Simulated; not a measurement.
# Bi2O4Br2Sr2, PBE: a self-consistent calculation at fixed positions

Program: an electronic-structure code (development build), plane waves with its own PAW datasets. The cell is strained, with displaced atoms. It was generated, and needn't be a real material.

## Input

Lengths are in Å, energies in eV and positions fractional. Keys for the starting density, mixing and convergence are left out.

```yaml
crystal:
  lattice:
    - [5.571084, -0.05614, -0.007825]
    - [2.847958, -6.23915, 0.03747]
    - [0.00766, 0.036438, -5.423171]
  atoms:
    - { symbol: Bi, position: [0.03312, 0.855858, 0.768012] }
    - { symbol: Bi, position: [0.917747, 0.175818, 0.252114] }
    - { symbol: O, position: [0.262331, 0.962106, 0.029841] }
    - { symbol: O, position: [0.736512, 0.003489, 0.519018] }
    - { symbol: O, position: [0.792547, 0.967431, 0.030528] }
    - { symbol: O, position: [0.243802, 0.02503, 0.502986] }
    - { symbol: Br, position: [0.720192, 0.494056, 0.732124] }
    - { symbol: Br, position: [0.251014, 0.495889, 0.25373] }
    - { symbol: Sr, position: [0.375326, 0.233142, 0.715861] }
    - { symbol: Sr, position: [0.610588, 0.775039, 0.29102] }
kpoints:
  mp_grid: { grid: [4, 3, 4], shift: [0.0, 0.5, 0.0] }
magnetization:
  spin_polarized: false
scf:
  occupations: { method: fermi_dirac }
hamiltonian:
  pseudopotentials: { kind: paw }
  xc: pbe
basis:
  ecutwfc: 420
```

## Result

- Free energy: -39724.1654 eV per cell, -3972.4165 eV per atom (its zero depends on the PAW datasets)
- Energy extrapolated to zero smearing: -39724.1654 eV per cell
- Valence electrons: 88
- k-points at the start of the run: 26
- Spin: not polarised

Electrons near each atom are the smooth valence density's integral over a sphere (radii in Å: Bi 1.40, O 0.95, Br 1.40, Sr 1.40). The spheres may overlap, only waves up to 11 Å⁻¹ are summed, and the values aren't ionic charges.

| Atom | Electrons |
|---|---|
| Bi 1 | 13.26 |
| Bi 2 | 12.83 |
| O 3 | 5.67 |
| O 4 | 5.78 |
| O 5 | 5.84 |
| O 6 | 5.72 |
| Br 7 | 6.16 |
| Br 8 | 6.15 |
| Sr 9 | 8.27 |
| Sr 10 | 8.25 |

Long-wave Fourier components of the smooth valence density, as the integral over the cell of the density times exp(-iG·r), in electrons:

| h k l | d, Å | Re | Im |
|---|---|---|---|
| 0 1 0 | 6.210 | 26.4 | -0.19 |
| 0 0 1 | 5.423 | -3.27 | -1.37 |
| 1 1 0 | 5.121 | 8.53 | 1.00 |
| 1 0 0 | 5.045 | 10.2 | 2.37 |
| 0 1 -1 | 4.112 | 4.95 | 3.83 |
| 0 1 1 | 4.058 | -3.89 | 4.14 |
| 1 1 -1 | 3.728 | 16.0 | 1.45 |
| 1 1 1 | 3.718 | -6.58 | 1.23 |
| 1 0 1 | 3.709 | 10.1 | -0.48 |
| 1 0 -1 | 3.679 | -1.86 | -1.19 |
| 1 2 0 | 3.355 | 3.06 | 0.44 |
| 1 -1 0 | 3.291 | 10.7 | 0.94 |
| 0 2 0 | 3.105 | 7.21 | 4.65 |
| 1 2 -1 | 2.865 | 29.1 | 1.36 |

This state isn't known to be the ground state.
